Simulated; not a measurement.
# NaCrSe2, a composed functional: a self-consistent calculation at fixed positions

Program: an electronic-structure code (development build), plane waves with its own PAW datasets. The cell matches entry 9012111 of the Crystallography Open Database, at 1.037 times its volume per atom.

## Input

Lengths are in Å, energies in eV and positions fractional. Keys for the starting density, mixing and convergence are left out.

```yaml
crystal:
  lattice:
    - [1.889128, 3.272058, 0.0]
    - [-1.889128, 3.272058, 0.0]
    - [0.0, -2.181372, 6.882381]
  atoms:
    - { symbol: Na, position: [0.5, 0.5, 0.5] }
    - { symbol: Cr, position: [0.0, 0.0, 0.0], spin: 3.0 }
    - { symbol: Se, position: [0.2656, 0.2656, 0.7968] }
    - { symbol: Se, position: [0.7344, 0.7344, 0.2032] }
kpoints:
  mp_grid: { grid: [3, 3, 2], shift: [0, 0, 0] }
magnetization:
  spin_polarized: true
scf:
  occupations: { method: fermi_dirac, width: 0.011 }
hamiltonian:
  pseudopotentials: { kind: paw }
  xc: { exchange: pbe, correlation: pbe, exx: { coeff: 0.349 } }
basis:
  ecutwfc: 420
```

## Result

The hybrid ran on the mesh above. Its free energy and density were then corrected to a 6×6×3 mesh, by adding the change that a PBE run showed between the two meshes.

- Free energy: -15810.1995 eV per cell, -3952.5499 eV per atom (its zero depends on the PAW datasets)
- Valence electrons: 55
- k-points at the start of the run: 8
- Spin: collinear
- Total spin moment of the cell: about 3.0 μB

Electrons near each atom are the smooth valence density's integral over a sphere (radii in Å: Na 1.40, Cr 1.40, Se 1.40). The spheres may overlap, only waves up to 11 Å⁻¹ are summed, and the values aren't ionic charges. The spin moments are the program's own, from other spheres that don't overlap.

| Atom | Electrons | Spin moment, μB |
|---|---|---|
| Na 1 | 8.25 | -0.01 |
| Cr 2 | 13.05 | 3.13 |
| Se 3 | 15.19 | -0.15 |
| Se 4 | 15.19 | -0.15 |

Long-wave Fourier components of the smooth valence density, as its integral over the cell times exp(-iG·r), in electrons:

| h k l | d, Å | Re | Im |
|---|---|---|---|
| 0 0 1 | 6.882 | 13.0 | 0.00 |
| 0 0 2 | 3.441 | -2.72 | 0.00 |
| 0 1 0 | 3.232 | 0.65 | 0.00 |
| 1 1 -1 | 3.232 | 0.65 | 0.00 |
| 1 0 0 | 3.232 | 0.65 | 0.00 |
| 0 1 -1 | 3.119 | -5.73 | 0.00 |
| 1 0 -1 | 3.119 | -5.73 | 0.00 |
| 1 1 0 | 3.119 | -5.73 | 0.00 |
| 0 1 1 | 2.764 | 34.2 | 0.00 |
| 1 0 1 | 2.764 | 34.2 | 0.00 |
| 1 1 -2 | 2.764 | 34.2 | 0.00 |
| 0 1 -2 | 2.565 | -7.06 | 0.00 |
| 1 1 1 | 2.565 | -7.06 | 0.00 |
| 1 0 -2 | 2.565 | -7.06 | 0.00 |

This state isn't known to be the ground state.
